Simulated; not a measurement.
# Na2TeC2, r2SCAN with spin-orbit coupling: a self-consistent calculation at fixed positions

Program: an electronic-structure code (development build), plane waves with its own PAW datasets. The cell is strained, with displaced atoms. It was generated, and needn't be a real material.

## Input

Lengths are in Å, energies in eV and positions fractional. Keys for the starting density, mixing and convergence are left out.

```yaml
crystal:
  lattice:
    - [-2.874341, 2.874936, 2.938983]
    - [2.888959, -2.900804, 2.97946]
    - [2.940924, 2.967387, -2.964845]
  atoms:
    - { symbol: Na, position: [0.749394, 0.278566, 0.540155] }
    - { symbol: Na, position: [0.241548, 0.765877, 0.49829] }
    - { symbol: Te, position: [0.510682, 0.499054, 0.983855] }
    - { symbol: C, position: [0.846746, 0.883824, 0.99148] }
    - { symbol: C, position: [0.089821, 0.096361, 0.016616] }
kpoints:
  mp_grid: { grid: [4, 4, 4], shift: [0.0, 0.5, 0.5] }
magnetization:
  noncollinear: true
  spin_orbit: true
scf:
  occupations: { method: cold, width: 0.0232 }
hamiltonian:
  pseudopotentials: { kind: paw_fr }
  xc: r2scan
basis:
  ecutwfc: 500
```

## Result

- Free energy: -10462.5596 eV per cell, -2092.5119 eV per atom (its zero depends on the PAW datasets)
- Energy extrapolated to zero smearing: -10462.5596 eV per cell
- Valence electrons: 42
- k-points at the start of the run: 32
- Spin: spinor wavefunctions, with every site's spin moment under 0.01 μB

Electrons near each atom are the smooth valence density's integral over a sphere (radii in Å: Na 1.40, Te 1.40, C 1.06). The spheres may overlap, only waves up to 11 Å⁻¹ are summed, and the values aren't ionic charges.

| Atom | Electrons |
|---|---|
| Na 1 | 8.21 |
| Na 2 | 8.19 |
| Te 3 | 14.24 |
| C 4 | 4.23 |
| C 5 | 4.09 |

Long-wave Fourier components of the smooth valence density, as its integral over the cell times exp(-iG·r), in electrons:

| h k l | d, Å | Re | Im |
|---|---|---|---|
| 0 1 -1 | 4.176 | -8.09 | 1.56 |
| 0 0 1 | 4.174 | 3.42 | 2.81 |
| 0 1 0 | 4.163 | -7.64 | 0.26 |
| 1 0 -1 | 4.142 | -5.45 | 3.23 |
| 1 0 0 | 4.139 | -7.08 | 1.62 |
| 1 -1 0 | 4.080 | 3.20 | -2.49 |
| 1 1 -1 | 2.959 | -2.75 | -1.33 |
| 1 -1 1 | 2.921 | 26.4 | 1.36 |
| 1 -1 -1 | 2.914 | 25.7 | 2.88 |
| 1 1 -2 | 2.417 | 20.1 | -0.12 |
| 0 1 -2 | 2.413 | -1.62 | 2.10 |
| 1 1 0 | 2.411 | 20.0 | -1.63 |
| 0 2 -1 | 2.406 | 20.5 | -2.39 |
| 0 1 1 | 2.405 | -2.87 | -1.20 |

This state isn't known to be the ground state.
